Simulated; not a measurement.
# KYbS2, PBE0: a self-consistent calculation at fixed positions

Program: an electronic-structure code (development build), plane waves with its own PAW datasets. The cell matches entry 2020016 of the Crystallography Open Database, at 1.017 times its volume per atom.

## Input

Lengths are in Å, energies in eV and positions fractional. Keys for the starting density, mixing and convergence are left out.

```yaml
crystal:
  lattice:
    - [3.984058, 0.0, 0.0]
    - [-1.992029, 3.450296, 0.0]
    - [0.0, -2.300194, 7.311397]
  atoms:
    - { symbol: K, position: [0.0, 0.0, 0.0] }
    - { symbol: Yb, position: [0.5, 0.0, 0.5], spin: 1.0 }
    - { symbol: S, position: [0.23346, 0.46692, 0.70038] }
    - { symbol: S, position: [0.76654, 0.53308, 0.29962] }
kpoints:
  mp_grid: { grid: [5, 6, 3], shift: [0, 0, 0] }
magnetization:
  spin_polarized: true
scf:
  occupations: { method: fermi_dirac, width: 0.0812 }
hamiltonian:
  pseudopotentials: { kind: paw }
  xc: pbe0
basis:
  ecutwfc: 420
```

## Result

- Free energy: -17143.5104 eV per cell, -4285.8776 eV per atom (its zero depends on the PAW datasets)
- Energy extrapolated to zero smearing: -17143.5104 eV per cell
- Valence electrons: 45
- k-points at the start of the run: 46
- Spin: collinear
- Total spin moment of the cell: about 1.0 μB

Electrons near each atom are the smooth valence density's integral over a sphere (radii in Å: K 1.40, Yb 1.40, S 1.32). The spheres may overlap, only waves up to 11 Å⁻¹ are summed, and the values aren't ionic charges. The spin moments are the program's own, from other spheres that don't overlap.

| Atom | Electrons | Spin moment, μB |
|---|---|---|
| K 1 | 7.86 | 0.00 |
| Yb 2 | 21.79 | 0.97 |
| S 3 | 5.43 | 0.01 |
| S 4 | 5.43 | 0.01 |

Long-wave Fourier components of the smooth valence density, as its integral over the cell times exp(-iG·r), in electrons:

| h k l | d, Å | Re | Im |
|---|---|---|---|
| 0 0 1 | 7.311 | -17.4 | 0.00 |
| 0 0 2 | 3.656 | 18.0 | 0.00 |
| 1 0 0 | 3.408 | -11.0 | 0.00 |
| 1 -1 0 | 3.408 | -11.0 | 0.00 |
| 0 1 -1 | 3.408 | -11.0 | 0.00 |
| 1 0 -1 | 3.291 | 16.4 | 0.00 |
| 0 1 0 | 3.291 | 16.4 | 0.00 |
| 1 -1 1 | 3.291 | 16.4 | 0.00 |
| 1 0 1 | 2.920 | 25.6 | 0.00 |
| 1 -1 -1 | 2.920 | 25.6 | 0.00 |
| 0 1 -2 | 2.920 | 25.6 | 0.00 |
| 0 1 1 | 2.712 | -8.44 | 0.00 |
| 1 0 -2 | 2.712 | -8.43 | 0.00 |
| 1 -1 2 | 2.712 | -8.43 | 0.00 |

This state isn't known to be the ground state.
